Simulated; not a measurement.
# B2Al2Sr3, PBE: a self-consistent calculation at fixed positions

Program: an electronic-structure code (development build), plane waves with its own PAW datasets. The cell is disordered. It was generated, and needn't be a real material.

## Input

Lengths are in Å, energies in eV and positions fractional. Keys for the starting density, mixing and convergence are left out.

```yaml
crystal:
  lattice:
    - [6.840087, -0.845586, 0.769229]
    - [-0.421647, 5.22427, -1.199392]
    - [0.789393, 0.267353, 5.315801]
  atoms:
    - { symbol: B, position: [0.879251, 0.439884, 0.392544] }
    - { symbol: B, position: [0.649319, 0.95092, 0.033604] }
    - { symbol: Al, position: [0.471698, 0.935283, 0.648015] }
    - { symbol: Al, position: [0.761651, 0.392114, 0.821216] }
    - { symbol: Sr, position: [0.935576, 0.950516, 0.354318] }
    - { symbol: Sr, position: [0.180069, 0.465537, 0.944659] }
    - { symbol: Sr, position: [0.480164, 0.376492, 0.342677] }
kpoints:
  mp_grid: { grid: [3, 4, 4], shift: [0.5, 0.5, 0.0] }
magnetization:
  spin_polarized: false
scf:
  occupations: { method: fermi_dirac }
  lower_state_search: "off"
hamiltonian:
  pseudopotentials: { kind: paw }
  xc: pbe
basis:
  ecutwfc: 420
```

## Result

- Free energy: -12014.2609 eV per cell, -1716.3230 eV per atom (its zero depends on the PAW datasets)
- Energy extrapolated to zero smearing: -12014.1814 eV per cell
- Valence electrons: 42
- k-points at the start of the run: 24
- Spin: not polarised

Electrons near each atom are the smooth valence density's integral over a sphere (radii in Å: B 1.15, Al 1.40, Sr 1.40). The spheres may overlap, only waves up to 11 Å⁻¹ are summed, and the values aren't ionic charges.

| Atom | Electrons |
|---|---|
| B 1 | 2.41 |
| B 2 | 2.15 |
| Al 3 | 1.84 |
| Al 4 | 1.92 |
| Sr 5 | 8.11 |
| Sr 6 | 8.09 |
| Sr 7 | 8.14 |

Long-wave Fourier components of the smooth valence density, as its integral over the cell times exp(-iG·r), in electrons:

| h k l | d, Å | Re | Im |
|---|---|---|---|
| 1 0 0 | 6.604 | 1.23 | 0.63 |
| 0 1 0 | 5.195 | -5.16 | -5.00 |
| 0 0 1 | 5.164 | -1.56 | -8.37 |
| 1 0 1 | 4.577 | 4.79 | -5.77 |
| 1 -1 0 | 4.505 | 5.24 | 3.54 |
| 1 -1 1 | 3.956 | -10.5 | -0.49 |
| 0 1 -1 | 3.941 | -2.74 | 2.63 |
| 1 1 0 | 3.761 | 1.85 | 10.8 |
| 1 0 -1 | 3.697 | -2.78 | -4.87 |
| 0 1 1 | 3.436 | -5.40 | -1.40 |
| 2 0 0 | 3.302 | 4.97 | 1.63 |
| 2 0 1 | 3.104 | -3.06 | -16.3 |
| 1 1 1 | 3.076 | -2.53 | -4.28 |
| 2 -1 0 | 3.052 | 3.21 | 4.92 |

This state isn't known to be the ground state.
